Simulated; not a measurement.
# Se8Co6, r2SCAN: a self-consistent calculation at fixed positions

Program: an electronic-structure code (development build), plane waves with its own PAW datasets. The cell is a slab in vacuum. It was generated, and needn't be a real material.

## Input

Lengths are in Å, energies in eV and positions fractional. Keys for the starting density, mixing and convergence are left out.

```yaml
crystal:
  lattice:
    - [6.408864, 0.0, 0.0]
    - [2.280849, 5.837643, 0.0]
    - [0.0, 0.0, 22.23653321]
  atoms:
    - { symbol: Se, position: [0.02772, 0.21393, 0.38225383] }
    - { symbol: Se, position: [0.2468, 0.97263, 0.52511025] }
    - { symbol: Se, position: [0.26662, 0.487991, 0.48041094] }
    - { symbol: Se, position: [0.490502, 0.25848, 0.61774617] }
    - { symbol: Se, position: [0.475863, 0.774399, 0.38570291] }
    - { symbol: Se, position: [0.76343, 0.511001, 0.52902773] }
    - { symbol: Se, position: [0.75059, 0.955669, 0.47184845] }
    - { symbol: Se, position: [0.957429, 0.748554, 0.60985224] }
    - { symbol: Co, position: [0.620878, 0.36914, 0.42634355] }
    - { symbol: Co, position: [0.87168, 0.091257, 0.57216819] }
    - { symbol: Co, position: [0.890544, 0.620338, 0.43169033] }
    - { symbol: Co, position: [0.134107, 0.36284, 0.56643606] }
    - { symbol: Co, position: [0.332025, 0.134239, 0.43998622] }
    - { symbol: Co, position: [0.599444, 0.874545, 0.56638623] }
kpoints:
  mp_grid: { grid: [3, 3, 1], shift: [0.5, 0.5, 0.0] }
magnetization:
  spin_polarized: false
scf:
  occupations: { method: gaussian, width: 0.0383 }
  lower_state_search: "off"
hamiltonian:
  pseudopotentials: { kind: paw }
  xc: r2scan
efield:
  axis: 3
  dipole_correction: true
basis:
  ecutwfc: 500
```

## Result

- Free energy: -74611.5590 eV per cell, -5329.3971 eV per atom (its zero depends on the PAW datasets)
- Energy extrapolated to zero smearing: -74611.5512 eV per cell
- Valence electrons: 230
- k-points at the start of the run: 5
- Spin: not polarised

Electrons near each atom are the smooth valence density's integral over a sphere (radii in Å: Se 1.40, Co 1.39). The spheres may overlap, only waves up to 11 Å⁻¹ are summed, and the values aren't ionic charges.

| Atom | Electrons |
|---|---|
| Se 1 | 15.00 |
| Se 2 | 15.15 |
| Se 3 | 15.15 |
| Se 4 | 14.95 |
| Se 5 | 14.92 |
| Se 6 | 15.12 |
| Se 7 | 15.21 |
| Se 8 | 15.16 |
| Co 9 | 16.37 |
| Co 10 | 16.74 |
| Co 11 | 16.69 |
| Co 12 | 16.76 |
| Co 13 | 16.99 |
| Co 14 | 16.91 |

Long-wave Fourier components of the smooth valence density, as the integral over the cell of the density times exp(-iG·r), in electrons:

| h k l | d, Å | Re | Im |
|---|---|---|---|
| 0 0 1 | 22.236 | -202 | 0.59 |
| 0 0 2 | 11.118 | 132 | -1.53 |
| 0 0 3 | 7.412 | -46.8 | 2.72 |
| 1 0 0 | 5.969 | 1.03 | 14.0 |
| 0 1 0 | 5.838 | 6.17 | -15.0 |
| 1 0 1 | 5.765 | -5.63 | -6.35 |
| 1 0 -1 | 5.765 | 3.31 | -18.3 |
| 0 1 1 | 5.646 | -5.40 | 18.9 |
| 0 1 -1 | 5.646 | -4.51 | 6.06 |
| 0 0 4 | 5.559 | -21.5 | -3.56 |
| 1 0 2 | 5.259 | 7.95 | -4.31 |
| 1 0 -2 | 5.259 | -5.39 | 19.3 |
| 1 1 0 | 5.233 | -36.3 | -1.10 |
| 0 1 2 | 5.168 | 3.33 | -18.4 |

This state isn't known to be the ground state. Spin polarisation was switched off, and a magnetic state may lie much lower.
